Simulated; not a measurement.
# VK3Tb6, PBE: a self-consistent calculation at fixed positions

Program: an electronic-structure code (development build), plane waves with its own PAW datasets. The cell is disordered. It was generated, and needn't be a real material.

## Input

Lengths are in Å, energies in eV and positions fractional. Keys for the starting density, mixing and convergence are left out.

```yaml
crystal:
  lattice:
    - [5.437135, 0.392131, 0.129318]
    - [-0.491529, 8.732082, -0.79639]
    - [0.594023, 0.147144, 6.460546]
  atoms:
    - { symbol: V, position: [0.378581, 0.173709, 0.334567] }
    - { symbol: K, position: [0.730137, 0.371412, 0.551389] }
    - { symbol: K, position: [0.547782, 0.848653, 0.36316] }
    - { symbol: K, position: [0.410807, 0.66083, 0.892521] }
    - { symbol: Tb, position: [0.852306, 0.495988, 0.093165] }
    - { symbol: Tb, position: [0.681852, 0.128732, 0.924453] }
    - { symbol: Tb, position: [0.077796, 0.941845, 0.134197] }
    - { symbol: Tb, position: [0.200679, 0.271496, 0.773861] }
    - { symbol: Tb, position: [0.929093, 0.800554, 0.700825] }
    - { symbol: Tb, position: [0.244791, 0.537237, 0.419798] }
kpoints:
  mp_grid: { grid: [4, 2, 3], shift: [0.5, 0.5, 0.0] }
magnetization:
  spin_polarized: false
scf:
  occupations: { method: fermi_dirac }
  lower_state_search: "off"
hamiltonian:
  pseudopotentials: { kind: paw }
  xc: pbe
basis:
  ecutwfc: 420
```

## Result

- Free energy: -67147.9697 eV per cell, -6714.7970 eV per atom (its zero depends on the PAW datasets)
- Energy extrapolated to zero smearing: -67145.5344 eV per cell
- Valence electrons: 154
- k-points at the start of the run: 12
- Spin: not polarised

Electrons near each atom are the smooth valence density's integral over a sphere (radii in Å: V 1.40, K 1.40, Tb 1.40). The spheres may overlap, only waves up to 11 Å⁻¹ are summed, and the values aren't ionic charges.

| Atom | Electrons |
|---|---|
| V 1 | 11.82 |
| K 2 | 8.04 |
| K 3 | 7.99 |
| K 4 | 8.00 |
| Tb 5 | 16.92 |
| Tb 6 | 16.99 |
| Tb 7 | 16.95 |
| Tb 8 | 16.99 |
| Tb 9 | 16.95 |
| Tb 10 | 16.99 |

Long-wave Fourier components of the smooth valence density, as its integral over the cell times exp(-iG·r), in electrons:

| h k l | d, Å | Re | Im |
|---|---|---|---|
| 0 1 0 | 8.757 | -2.60 | -6.80 |
| 0 0 1 | 6.427 | 10.5 | 1.62 |
| 1 0 0 | 5.414 | 14.8 | -6.76 |
| 0 1 -1 | 5.377 | 8.55 | -7.23 |
| 0 1 1 | 5.005 | 19.9 | -4.72 |
| 1 1 0 | 4.652 | -5.95 | 19.3 |
| 1 -1 0 | 4.560 | 2.90 | -10.4 |
| 1 0 1 | 4.404 | 2.46 | 26.4 |
| 0 2 0 | 4.378 | 0.80 | 0.18 |
| 1 -1 1 | 3.988 | -18.9 | 3.59 |
| 1 0 -1 | 3.920 | 18.6 | 11.8 |
| 1 1 1 | 3.883 | -4.10 | -16.4 |
| 0 2 -1 | 3.752 | 12.3 | 28.2 |
| 1 1 -1 | 3.663 | 24.3 | -9.52 |

This state isn't known to be the ground state.
